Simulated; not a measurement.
# Ca4Cd2As4, r2SCAN: a self-consistent calculation at fixed positions

Program: an electronic-structure code (development build), plane waves with its own PAW datasets. The cell is a slab in vacuum. It was generated, and needn't be a real material.

## Input

Lengths are in Å, energies in eV and positions fractional. Keys for the starting density, mixing and convergence are left out.

```yaml
crystal:
  lattice:
    - [8.546825, 0.0, 0.0]
    - [1.087855, -4.173043, 0.0]
    - [0.0, 0.0, 22.8962614]
  atoms:
    - { symbol: Ca, position: [0.395056, 0.316289, 0.41858095] }
    - { symbol: Ca, position: [0.535469, 0.707133, 0.58328397] }
    - { symbol: Ca, position: [0.006286, 0.539982, 0.5244586] }
    - { symbol: Ca, position: [0.892735, 0.580191, 0.37123965] }
    - { symbol: Cd, position: [0.785276, 0.072634, 0.4778127] }
    - { symbol: Cd, position: [0.103311, 0.922392, 0.62876035] }
    - { symbol: As, position: [0.788958, 0.085757, 0.59561231] }
    - { symbol: As, position: [0.093263, 0.952458, 0.43203942] }
    - { symbol: As, position: [0.311595, 0.300686, 0.59836716] }
    - { symbol: As, position: [0.612399, 0.680067, 0.44893555] }
kpoints:
  mp_grid: { grid: [2, 4, 1], shift: [0.0, 0.0, 0.0] }
magnetization:
  spin_polarized: false
scf:
  occupations: { method: fermi_dirac }
  lower_state_search: "off"
hamiltonian:
  pseudopotentials: { kind: paw }
  xc: r2scan
efield:
  axis: 3
  dipole_correction: true
basis:
  ecutwfc: 500
```

## Result

- Free energy: -43288.1342 eV per cell, -4328.8134 eV per atom (its zero depends on the PAW datasets)
- Energy extrapolated to zero smearing: -43288.0976 eV per cell
- Valence electrons: 140
- k-points at the start of the run: 6
- Spin: not polarised

Electrons near each atom are the smooth valence density's integral over a sphere (radii in Å: Ca 1.40, Cd 1.40, As 1.40). The spheres may overlap, only waves up to 11 Å⁻¹ are summed, and the values aren't ionic charges.

| Atom | Electrons |
|---|---|
| Ca 1 | 8.32 |
| Ca 2 | 8.40 |
| Ca 3 | 8.45 |
| Ca 4 | 8.37 |
| Cd 5 | 18.90 |
| Cd 6 | 18.63 |
| As 7 | 14.04 |
| As 8 | 14.06 |
| As 9 | 14.04 |
| As 10 | 14.21 |

Long-wave Fourier components of the smooth valence density, as the integral over the cell of the density times exp(-iG·r), in electrons:

| h k l | d, Å | Re | Im |
|---|---|---|---|
| 0 0 1 | 22.896 | -119 | 12.4 |
| 0 0 2 | 11.448 | 67.3 | -15.3 |
| 1 0 0 | 8.270 | 18.3 | 10.7 |
| 1 0 1 | 7.779 | -2.76 | -9.91 |
| 1 0 -1 | 7.779 | -23.8 | -15.8 |
| 0 0 3 | 7.632 | -9.58 | 4.90 |
| 1 0 2 | 6.704 | -12.3 | 14.5 |
| 1 0 -2 | 6.704 | 16.5 | 21.7 |
| 0 0 4 | 5.724 | -30.3 | 14.7 |
| 1 0 3 | 5.609 | 16.8 | -21.2 |
| 1 0 -3 | 5.609 | -3.31 | -24.2 |
| 1 0 4 | 4.707 | -8.37 | 25.2 |
| 1 0 -4 | 4.707 | -4.36 | 22.0 |
| 0 0 5 | 4.579 | 41.8 | -33.9 |

This state isn't known to be the ground state.
